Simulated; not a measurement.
# Br4Rb2I2Pd, PBE: a self-consistent calculation at fixed positions

Program: an electronic-structure code (development build), plane waves with its own PAW datasets. The cell is a slab in vacuum. It was generated, and needn't be a real material.

## Input

Lengths are in Å, energies in eV and positions fractional. Keys for the starting density, mixing and convergence are left out.

```yaml
crystal:
  lattice:
    - [7.382988, 0.0, 0.0]
    - [-2.642455, 6.957012, 0.0]
    - [0.0, 0.0, 14.151212]
  atoms:
    - { symbol: Br, position: [0.86782, 0.534479, 0.296355] }
    - { symbol: Br, position: [0.485477, 0.1239, 0.303613] }
    - { symbol: Br, position: [0.692657, 0.952689, 0.119265] }
    - { symbol: Br, position: [0.064433, 0.342379, 0.129754] }
    - { symbol: Rb, position: [0.392958, 0.579072, 0.307095] }
    - { symbol: Rb, position: [0.119304, 0.881102, 0.105983] }
    - { symbol: I, position: [0.98033, 0.045824, 0.35764] }
    - { symbol: I, position: [0.594062, 0.426638, 0.057259] }
    - { symbol: Pd, position: [0.77817, 0.224855, 0.213293] }
kpoints:
  mp_grid: { grid: [3, 3, 1], shift: [0.0, 0.5, 0.0] }
magnetization:
  spin_polarized: false
scf:
  occupations: { method: fermi_dirac }
  lower_state_search: "off"
hamiltonian:
  pseudopotentials: { kind: paw }
  xc: pbe
basis:
  ecutwfc: 420
```

## Result

- Free energy: -39672.7435 eV per cell, -4408.0826 eV per atom (its zero depends on the PAW datasets)
- Energy extrapolated to zero smearing: -39672.6505 eV per cell
- Valence electrons: 98
- k-points at the start of the run: 5
- Spin: not polarised

Electrons near each atom are the smooth valence density's integral over a sphere (radii in Å: Br 1.40, Rb 1.40, I 1.40, Pd 1.40). The spheres may overlap, only waves up to 11 Å⁻¹ are summed, and the values aren't ionic charges.

| Atom | Electrons |
|---|---|
| Br 1 | 6.08 |
| Br 2 | 6.11 |
| Br 3 | 6.17 |
| Br 4 | 6.18 |
| Rb 5 | 7.43 |
| Rb 6 | 7.43 |
| I 7 | 14.97 |
| I 8 | 14.98 |
| Pd 9 | 17.46 |

Long-wave Fourier components of the smooth valence density, as its integral over the cell times exp(-iG·r), in electrons:

| h k l | d, Å | Re | Im |
|---|---|---|---|
| 0 0 1 | 14.151 | 18.3 | -71.5 |
| 0 0 2 | 7.076 | -20.1 | -9.78 |
| 0 1 0 | 6.957 | 3.29 | -25.0 |
| 1 0 0 | 6.902 | 6.44 | 24.1 |
| 0 1 1 | 6.243 | -32.2 | -11.8 |
| 0 1 -1 | 6.243 | 7.35 | 0.53 |
| 1 0 1 | 6.203 | 6.86 | 0.59 |
| 1 0 -1 | 6.203 | -29.2 | 17.9 |
| 1 -1 0 | 6.101 | 1.21 | -0.24 |
| 1 -1 1 | 5.603 | 1.48 | -5.60 |
| 1 -1 -1 | 5.603 | -10.2 | -16.7 |
| 0 1 2 | 4.961 | -12.6 | 19.4 |
| 0 1 -2 | 4.961 | -1.40 | 1.19 |
| 1 0 2 | 4.941 | 0.91 | -0.32 |

This state isn't known to be the ground state.
